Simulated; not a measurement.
# I8Lu4, r2SCAN: a self-consistent calculation at fixed positions

Program: an electronic-structure code (development build), plane waves with its own PAW datasets. The cell is a known structure type with other elements put in, then strained and with its atoms displaced. It was generated, and needn't be a real material.

## Input

Lengths are in Å, energies in eV and positions fractional. Keys for the starting density, mixing and convergence are left out.

```yaml
crystal:
  lattice:
    - [7.029613, -0.066109, 0.050651]
    - [-0.036258, 3.71434, 0.063555]
    - [-1.407837, 0.266802, 14.968296]
  atoms:
    - { symbol: I, position: [0.02115, 0.333166, 0.876142] }
    - { symbol: I, position: [0.961356, 0.763998, 0.107134] }
    - { symbol: I, position: [0.464409, 0.207162, 0.141179] }
    - { symbol: I, position: [0.498281, 0.680148, 0.870814] }
    - { symbol: Lu, position: [0.666995, 0.204485, 0.001243] }
    - { symbol: Lu, position: [0.331786, 0.702499, 0.037235] }
    - { symbol: Lu, position: [0.141257, 0.277425, 0.484834] }
    - { symbol: Lu, position: [0.790296, 0.692923, 0.475195] }
    - { symbol: I, position: [0.645376, 0.151863, 0.634751] }
    - { symbol: I, position: [0.370171, 0.772154, 0.405124] }
    - { symbol: I, position: [0.901266, 0.333663, 0.345271] }
    - { symbol: I, position: [0.102625, 0.715955, 0.648078] }
kpoints:
  mp_grid: { grid: [3, 5, 2], shift: [0.5, 0.0, 0.5] }
magnetization:
  spin_polarized: false
scf:
  occupations: { method: fermi_dirac }
  lower_state_search: "off"
hamiltonian:
  pseudopotentials: { kind: paw }
  xc: r2scan
basis:
  ecutwfc: 500
```

## Result

- Free energy: -119207.0649 eV per cell, -9933.9221 eV per atom (its zero depends on the PAW datasets)
- Energy extrapolated to zero smearing: -119206.9079 eV per cell
- Valence electrons: 236
- k-points at the start of the run: 15
- Spin: not polarised

Electrons near each atom are the smooth valence density's integral over a sphere (radii in Å: I 1.40, Lu 1.40). The spheres may overlap, only waves up to 11 Å⁻¹ are summed, and the values aren't ionic charges.

| Atom | Electrons |
|---|---|
| I 1 | 15.11 |
| I 2 | 15.21 |
| I 3 | 15.48 |
| I 4 | 15.22 |
| Lu 5 | 23.10 |
| Lu 6 | 23.30 |
| Lu 7 | 23.17 |
| Lu 8 | 23.02 |
| I 9 | 15.10 |
| I 10 | 15.27 |
| I 11 | 15.36 |
| I 12 | 15.12 |

Long-wave Fourier components of the smooth valence density, as its integral over the cell times exp(-iG·r), in electrons:

| h k l | d, Å | Re | Im |
|---|---|---|---|
| 0 0 1 | 14.972 | 2.45 | -8.67 |
| 0 0 2 | 7.486 | 82.0 | -0.13 |
| 1 0 0 | 7.003 | 2.31 | 3.11 |
| 1 0 -1 | 6.564 | -36.8 | -3.56 |
| 1 0 1 | 6.144 | -40.6 | -2.14 |
| 1 0 -2 | 5.349 | -0.72 | -7.90 |
| 0 0 3 | 4.990 | 0.74 | -33.6 |
| 1 0 2 | 4.908 | -8.95 | 9.74 |
| 1 0 -3 | 4.240 | -2.39 | 9.01 |
| 1 0 3 | 3.908 | -30.2 | 11.5 |
| 0 0 4 | 3.743 | -20.6 | 10.5 |
| 0 1 0 | 3.712 | -17.0 | 3.37 |
| 0 1 1 | 3.632 | 3.13 | -2.93 |
| 0 1 -1 | 3.575 | 4.55 | -0.69 |

This state isn't known to be the ground state.
